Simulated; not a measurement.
# BiS, a composed functional: a self-consistent calculation at fixed positions

Program: an electronic-structure code (development build), plane waves with its own PAW datasets. The cell is a known structure type with other elements put in, then strained and with its atoms displaced. It was generated, and needn't be a real material.

## Input

Lengths are in Å, energies in eV and positions fractional. Keys for the starting density, mixing and convergence are left out.

```yaml
crystal:
  lattice:
    - [-0.104738, 3.078643, 3.079181]
    - [3.036827, -0.076993, 3.051435]
    - [3.021553, 3.035623, -0.061718]
  atoms:
    - { symbol: Bi, position: [0.981808, 0.014614, 0.987718] }
    - { symbol: S, position: [0.237145, 0.234527, 0.290738] }
kpoints:
  mp_grid: { grid: [5, 5, 5], shift: [0.5, 0.5, 0.0] }
magnetization:
  spin_polarized: false
scf:
  occupations: { method: fermi_dirac }
  lower_state_search: "off"
hamiltonian:
  pseudopotentials: { kind: paw }
  xc: { exchange: r2scan, correlation: pbesol }
basis:
  ecutwfc: 500
```

## Result

- Free energy: -13333.7467 eV per cell, -6666.8734 eV per atom (its zero depends on the PAW datasets)
- Energy extrapolated to zero smearing: -13333.7247 eV per cell
- Valence electrons: 21
- k-points at the start of the run: 63
- Spin: not polarised

Electrons near each atom are the smooth valence density's integral over a sphere (radii in Å: Bi 1.40, S 1.32). The spheres may overlap, only waves up to 11 Å⁻¹ are summed, and the values aren't ionic charges.

| Atom | Electrons |
|---|---|
| Bi 1 | 12.76 |
| S 2 | 5.41 |

Long-wave Fourier components of the smooth valence density, as its integral over the cell times exp(-iG·r), in electrons:

| h k l | d, Å | Re | Im |
|---|---|---|---|
| 1 0 0 | 3.636 | 9.59 | -2.39 |
| 0 1 0 | 3.593 | 9.55 | -4.23 |
| 0 0 1 | 3.569 | 8.34 | -2.60 |
| 1 1 1 | 3.475 | 9.23 | 4.17 |
| 1 1 0 | 3.095 | 5.39 | -0.33 |
| 1 0 1 | 3.094 | 5.24 | 2.05 |
| 0 1 1 | 3.079 | 5.35 | 0.32 |
| 1 -1 0 | 2.226 | 6.47 | 1.07 |
| 1 0 -1 | 2.215 | 6.48 | 0.64 |
| 0 1 -1 | 2.201 | 6.30 | -0.43 |
| 2 1 1 | 2.175 | 6.18 | 1.11 |
| 1 2 1 | 2.151 | 6.13 | 0.08 |
| 1 1 2 | 2.141 | 5.97 | 0.51 |
| 1 -1 -1 | 1.892 | 3.80 | 1.06 |

This state isn't known to be the ground state.
